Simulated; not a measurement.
# Cs2Zr2Ag2Se6, PBE: a self-consistent calculation at fixed positions

Program: an electronic-structure code (development build), plane waves with its own PAW datasets. The cell is disordered. It was generated, and needn't be a real material.

## Input

Lengths are in Å, energies in eV and positions fractional. Keys for the starting density, mixing and convergence are left out.

```yaml
crystal:
  lattice:
    - [7.470123, -0.440111, -1.640657]
    - [-1.457474, 7.524332, -1.94494]
    - [-0.511516, -0.853357, 6.986513]
  atoms:
    - { symbol: Cs, position: [0.619367, 0.307712, 0.143311] }
    - { symbol: Cs, position: [0.05836, 0.060525, 0.118164] }
    - { symbol: Zr, position: [0.92168, 0.101183, 0.594777] }
    - { symbol: Zr, position: [0.440175, 0.616814, 0.846761] }
    - { symbol: Ag, position: [0.215828, 0.862634, 0.684717] }
    - { symbol: Ag, position: [0.682224, 0.366948, 0.683999] }
    - { symbol: Se, position: [0.781059, 0.696752, 0.635429] }
    - { symbol: Se, position: [0.320359, 0.591164, 0.399836] }
    - { symbol: Se, position: [0.593814, 0.763318, 0.316146] }
    - { symbol: Se, position: [0.017375, 0.473916, 0.046583] }
    - { symbol: Se, position: [0.029007, 0.486709, 0.580839] }
    - { symbol: Se, position: [0.321, 0.196272, 0.639916] }
kpoints:
  mp_grid: { grid: [3, 3, 3], shift: [0.0, 0.0, 0.0] }
magnetization:
  spin_polarized: false
scf:
  occupations: { method: fermi_dirac }
  lower_state_search: "off"
hamiltonian:
  pseudopotentials: { kind: paw }
  xc: pbe
basis:
  ecutwfc: 420
```

## Result

- Free energy: -67706.2040 eV per cell, -5642.1837 eV per atom (its zero depends on the PAW datasets)
- Energy extrapolated to zero smearing: -67706.0590 eV per cell
- Valence electrons: 176
- k-points at the start of the run: 14
- Spin: not polarised

Electrons near each atom are the smooth valence density's integral over a sphere (radii in Å: Cs 1.40, Zr 1.40, Ag 1.40, Se 1.40). The spheres may overlap, only waves up to 11 Å⁻¹ are summed, and the values aren't ionic charges.

| Atom | Electrons |
|---|---|
| Cs 1 | 6.72 |
| Cs 2 | 6.70 |
| Zr 3 | 9.74 |
| Zr 4 | 9.72 |
| Ag 5 | 17.97 |
| Ag 6 | 18.02 |
| Se 7 | 14.92 |
| Se 8 | 14.92 |
| Se 9 | 15.00 |
| Se 10 | 14.86 |
| Se 11 | 14.90 |
| Se 12 | 14.98 |

Long-wave Fourier components of the smooth valence density, as its integral over the cell times exp(-iG·r), in electrons:

| h k l | d, Å | Re | Im |
|---|---|---|---|
| 0 1 0 | 7.063 | -36.2 | 10.8 |
| 1 0 0 | 7.008 | 4.63 | -6.09 |
| 0 0 1 | 6.162 | -42.1 | 38.2 |
| 0 1 -1 | 6.067 | -8.06 | -9.94 |
| 1 -1 0 | 5.976 | -4.67 | -0.78 |
| 1 0 -1 | 5.801 | 0.90 | -5.76 |
| 1 1 -1 | 4.826 | -5.47 | -9.52 |
| 1 -1 1 | 4.381 | 32.4 | -1.57 |
| 1 1 0 | 4.351 | 2.92 | -20.5 |
| 1 -1 -1 | 4.204 | -47.4 | 4.05 |
| 1 0 1 | 3.962 | 7.13 | 10.5 |
| 0 1 1 | 3.904 | 10.5 | -9.25 |
| 0 2 -1 | 3.832 | 23.4 | 15.3 |
| 2 0 -1 | 3.681 | 40.9 | 17.4 |

This state isn't known to be the ground state.
